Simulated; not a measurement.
# Pt6Cu2, revPBE: a self-consistent calculation at fixed positions

Program: an electronic-structure code (development build), plane waves with its own PAW datasets. The cell is a known structure type with other elements put in, then strained and with its atoms displaced. It was generated, and needn't be a real material.

## Input

Lengths are in Å, energies in eV and positions fractional. Keys for the starting density, mixing and convergence are left out.

```yaml
crystal:
  lattice:
    - [5.536677, 0.048635, 0.030278]
    - [0.040046, 4.424318, -0.056687]
    - [0.026647, -0.060591, 4.981267]
  atoms:
    - { symbol: Pt, position: [0.035944, 0.463072, 0.409757] }
    - { symbol: Pt, position: [0.53592, 0.066303, 0.697377] }
    - { symbol: Pt, position: [0.249423, 0.006248, 0.142204] }
    - { symbol: Pt, position: [0.746502, 0.933521, 0.133698] }
    - { symbol: Pt, position: [0.703287, 0.505263, 0.859179] }
    - { symbol: Pt, position: [0.260661, 0.520742, 0.813014] }
    - { symbol: Cu, position: [0.987801, 0.997706, 0.660607] }
    - { symbol: Cu, position: [0.523024, 0.502907, 0.31729] }
kpoints:
  mp_grid: { grid: [3, 4, 4], shift: [0.0, 0.0, 0.0] }
magnetization:
  spin_polarized: false
scf:
  occupations: { method: fermi_dirac, width: 0.0174 }
  lower_state_search: "off"
hamiltonian:
  pseudopotentials: { kind: paw }
  xc: revpbe
basis:
  ecutwfc: 420
```

## Result

- Free energy: -88451.3194 eV per cell, -11056.4149 eV per atom (its zero depends on the PAW datasets)
- Energy extrapolated to zero smearing: -88451.3166 eV per cell
- Valence electrons: 146
- k-points at the start of the run: 26
- Spin: not polarised

Electrons near each atom are the smooth valence density's integral over a sphere (radii in Å: Pt 1.40, Cu 1.40). The spheres may overlap, only waves up to 11 Å⁻¹ are summed, and the values aren't ionic charges.

| Atom | Electrons |
|---|---|
| Pt 1 | 17.08 |
| Pt 2 | 17.32 |
| Pt 3 | 16.93 |
| Pt 4 | 17.21 |
| Pt 5 | 17.48 |
| Pt 6 | 17.23 |
| Cu 7 | 18.71 |
| Cu 8 | 18.66 |

Long-wave Fourier components of the smooth valence density, as its integral over the cell times exp(-iG·r), in electrons:

| h k l | d, Å | Re | Im |
|---|---|---|---|
| 1 0 0 | 5.536 | -5.58 | 3.19 |
| 0 0 1 | 4.980 | 0.84 | 7.42 |
| 0 1 0 | 4.423 | -1.90 | -0.94 |
| 1 0 1 | 3.723 | -12.7 | 8.92 |
| 1 0 -1 | 3.682 | -9.88 | -2.49 |
| 1 1 0 | 3.486 | 8.52 | 5.17 |
| 1 -1 0 | 3.425 | 16.2 | 1.78 |
| 0 1 -1 | 3.349 | 2.36 | 1.54 |
| 0 1 1 | 3.266 | 11.5 | 13.3 |
| 1 1 -1 | 2.873 | 9.28 | -8.83 |
| 1 -1 1 | 2.858 | 1.58 | -12.1 |
| 1 1 1 | 2.839 | -14.4 | 0.07 |
| 1 -1 -1 | 2.788 | 3.35 | 1.49 |
| 2 0 0 | 2.768 | 7.02 | -15.4 |

This state isn't known to be the ground state.
